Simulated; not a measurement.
# Sb2Mn2, LDA: a self-consistent calculation at fixed positions

Program: an electronic-structure code (development build), plane waves with its own PAW datasets. The cell is strained, with displaced atoms. It was generated, and needn't be a real material.

## Input

Lengths are in Å, energies in eV and positions fractional. Keys for the starting density, mixing and convergence are left out.

```yaml
crystal:
  lattice:
    - [1.968877, 3.446248, -0.051834]
    - [-2.204068, 3.582036, -0.130815]
    - [0.111091, -0.148325, 5.844376]
  atoms:
    - { symbol: Sb, position: [0.30328, 0.280677, 0.229443] }
    - { symbol: Sb, position: [0.765706, 0.576726, 0.741194] }
    - { symbol: Mn, position: [0.94662, 0.057791, 0.007492] }
    - { symbol: Mn, position: [0.956973, 0.999776, 0.451406] }
kpoints:
  mp_grid: { grid: [5, 5, 3], shift: [0.5, 0.0, 0.0] }
magnetization:
  spin_polarized: false
scf:
  occupations: { method: fermi_dirac }
  lower_state_search: "off"
hamiltonian:
  pseudopotentials: { kind: paw }
  xc: lda
basis:
  ecutwfc: 420
```

## Result

- Free energy: -20351.2046 eV per cell, -5087.8011 eV per atom (its zero depends on the PAW datasets)
- Energy extrapolated to zero smearing: -20351.0496 eV per cell
- Valence electrons: 60
- k-points at the start of the run: 38
- Spin: not polarised

Electrons near each atom are the smooth valence density's integral over a sphere (radii in Å: Sb 1.40, Mn 1.40). The spheres may overlap, only waves up to 11 Å⁻¹ are summed, and the values aren't ionic charges.

| Atom | Electrons |
|---|---|
| Sb 1 | 13.30 |
| Sb 2 | 13.09 |
| Mn 3 | 14.61 |
| Mn 4 | 14.41 |

Long-wave Fourier components of the smooth valence density, as its integral over the cell times exp(-iG·r), in electrons:

| h k l | d, Å | Re | Im |
|---|---|---|---|
| 0 0 1 | 5.836 | 1.56 | -4.63 |
| 0 1 0 | 3.686 | 11.4 | -9.56 |
| 1 1 0 | 3.505 | 8.21 | -0.64 |
| 1 0 0 | 3.483 | 19.3 | 7.30 |
| 0 1 -1 | 3.200 | 13.6 | 4.93 |
| 1 1 -1 | 3.073 | -12.7 | -1.23 |
| 0 1 1 | 3.039 | -13.0 | -15.0 |
| 1 0 1 | 2.997 | -16.2 | -0.55 |
| 1 0 -1 | 2.984 | 15.8 | -1.03 |
| 1 1 1 | 2.941 | 12.5 | -2.81 |
| 0 0 2 | 2.918 | 1.55 | 1.72 |
| 0 1 -2 | 2.354 | 24.4 | -4.93 |
| 1 1 -2 | 2.299 | 25.8 | -1.91 |
| 1 0 2 | 2.242 | 14.0 | 8.42 |

This state isn't known to be the ground state.
